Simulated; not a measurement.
# Ag2Ca3As3, PBE: a self-consistent calculation at fixed positions

Program: an electronic-structure code (development build), plane waves with its own PAW datasets. The cell is a crystal's, with a point defect. It was generated, and needn't be a real material.

## Input

Lengths are in Å, energies in eV and positions fractional. Keys for the starting density, mixing and convergence are left out.

```yaml
crystal:
  lattice:
    - [7.221815, -0.168225, 0.156812]
    - [-3.756595, 6.294683, -0.097569]
    - [0.092947, -0.013116, 4.292109]
  atoms:
    - { symbol: Ag, position: [0.272187, 0.005901, 0.971195] }
    - { symbol: Ag, position: [0.711631, 0.729975, 0.011472] }
    - { symbol: Ca, position: [0.605589, 0.030283, 0.502479] }
    - { symbol: Ca, position: [0.384339, 0.391723, 0.491448] }
    - { symbol: Ca, position: [0.034298, 0.586489, 0.508614] }
    - { symbol: As, position: [0.314949, 0.658464, 0.003438] }
    - { symbol: As, position: [0.689166, 0.334533, 0.058195] }
    - { symbol: As, position: [0.992708, 0.017622, 0.508165] }
kpoints:
  mp_grid: { grid: [3, 3, 4], shift: [0.0, 0.5, 0.0] }
magnetization:
  spin_polarized: false
scf:
  occupations: { method: fermi_dirac }
  lower_state_search: "off"
hamiltonian:
  pseudopotentials: { kind: paw }
  xc: pbe
basis:
  ecutwfc: 420
```

## Result

- Free energy: -35205.5501 eV per cell, -4400.6938 eV per atom (its zero depends on the PAW datasets)
- Energy extrapolated to zero smearing: -35205.4911 eV per cell
- Valence electrons: 113
- k-points at the start of the run: 19
- Spin: not polarised

Electrons near each atom are the smooth valence density's integral over a sphere (radii in Å: Ag 1.40, Ca 1.40, As 1.40). The spheres may overlap, only waves up to 11 Å⁻¹ are summed, and the values aren't ionic charges.

| Atom | Electrons |
|---|---|
| Ag 1 | 18.04 |
| Ag 2 | 18.01 |
| Ca 3 | 8.51 |
| Ca 4 | 8.50 |
| Ca 5 | 8.50 |
| As 6 | 14.15 |
| As 7 | 14.10 |
| As 8 | 13.94 |

Long-wave Fourier components of the smooth valence density, as its integral over the cell times exp(-iG·r), in electrons:

| h k l | d, Å | Re | Im |
|---|---|---|---|
| 1 -1 0 | 6.365 | 5.78 | -10.9 |
| 0 1 0 | 6.205 | 8.68 | 12.0 |
| 1 0 0 | 6.112 | -8.02 | -1.74 |
| 0 0 1 | 4.289 | 20.5 | -2.25 |
| 1 -2 0 | 3.663 | 25.2 | -16.2 |
| 1 -1 1 | 3.626 | -6.19 | -13.0 |
| 2 -1 0 | 3.605 | 6.01 | 6.87 |
| 1 0 1 | 3.569 | -14.4 | 3.10 |
| 0 1 -1 | 3.536 | -3.81 | 11.4 |
| 0 1 1 | 3.521 | -8.74 | 22.3 |
| 1 1 0 | 3.518 | 9.85 | -3.97 |
| 1 -1 -1 | 3.492 | -5.39 | -14.9 |
| 1 0 -1 | 3.456 | -27.5 | -2.05 |
| 2 -2 0 | 3.182 | 17.1 | 8.74 |

This state isn't known to be the ground state.
